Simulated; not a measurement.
# Zr2Te2Mo2, PBE: a self-consistent calculation at fixed positions

Program: an electronic-structure code (development build), plane waves with its own PAW datasets. The cell is a known structure type with other elements put in, at an estimated volume. It was generated, and needn't be a real material.

## Input

Lengths are in Å, energies in eV and positions fractional. Keys for the starting density, mixing and convergence are left out.

```yaml
crystal:
  lattice:
    - [3.835603, 0.0, 0.0]
    - [0.0, 3.835603, 0.0]
    - [0.0, 0.0, 8.612581]
  atoms:
    - { symbol: Zr, position: [0.0, 0.5, 0.244] }
    - { symbol: Zr, position: [0.5, 0.0, 0.756] }
    - { symbol: Te, position: [0.0, 0.5, 0.623] }
    - { symbol: Te, position: [0.5, 0.0, 0.377] }
    - { symbol: Mo, position: [0.0, 0.0, 0.0] }
    - { symbol: Mo, position: [0.5, 0.5, 0.0] }
kpoints:
  mp_grid: { grid: [5, 5, 2], shift: [0.0, 0.0, 0.0] }
magnetization:
  spin_polarized: false
scf:
  occupations: { method: fermi_dirac }
  lower_state_search: "off"
hamiltonian:
  pseudopotentials: { kind: paw }
  xc: pbe
basis:
  ecutwfc: 420
```

## Result

- Free energy: -32240.1045 eV per cell, -5373.3508 eV per atom (its zero depends on the PAW datasets)
- Energy extrapolated to zero smearing: -32240.0208 eV per cell
- Valence electrons: 84
- k-points at the start of the run: 12
- Spin: not polarised

Electrons near each atom are the smooth valence density's integral over a sphere (radii in Å: Zr 1.40, Te 1.40, Mo 1.40). The spheres may overlap, only waves up to 11 Å⁻¹ are summed, and the values aren't ionic charges.

| Atom | Electrons |
|---|---|
| Zr 1 | 10.20 |
| Zr 2 | 10.20 |
| Te 3 | 14.23 |
| Te 4 | 14.23 |
| Mo 5 | 12.82 |
| Mo 6 | 12.82 |

Long-wave Fourier components of the smooth valence density, as its integral over the cell times exp(-iG·r), in electrons:

| h k l | d, Å | Re | Im |
|---|---|---|---|
| 0 0 1 | 8.613 | 5.50 | 0.00 |
| 0 0 2 | 4.306 | 4.80 | 0.00 |
| 0 1 1 | 3.504 | 0.00 | -0.89 |
| 0 1 -1 | 3.504 | 0.00 | 0.89 |
| 1 0 1 | 3.504 | 0.00 | 0.89 |
| 1 0 -1 | 3.504 | 0.00 | -0.89 |
| 0 0 3 | 2.871 | 25.7 | 0.00 |
| 0 1 2 | 2.864 | 0.00 | 18.9 |
| 0 1 -2 | 2.864 | 0.00 | -18.9 |
| 1 0 2 | 2.864 | 0.00 | -18.9 |
| 1 0 -2 | 2.864 | 0.00 | 18.9 |
| 1 1 0 | 2.712 | -13.7 | 0.00 |
| 1 -1 0 | 2.712 | -13.7 | 0.00 |
| 1 1 1 | 2.587 | 24.2 | 0.00 |

This state isn't known to be the ground state.
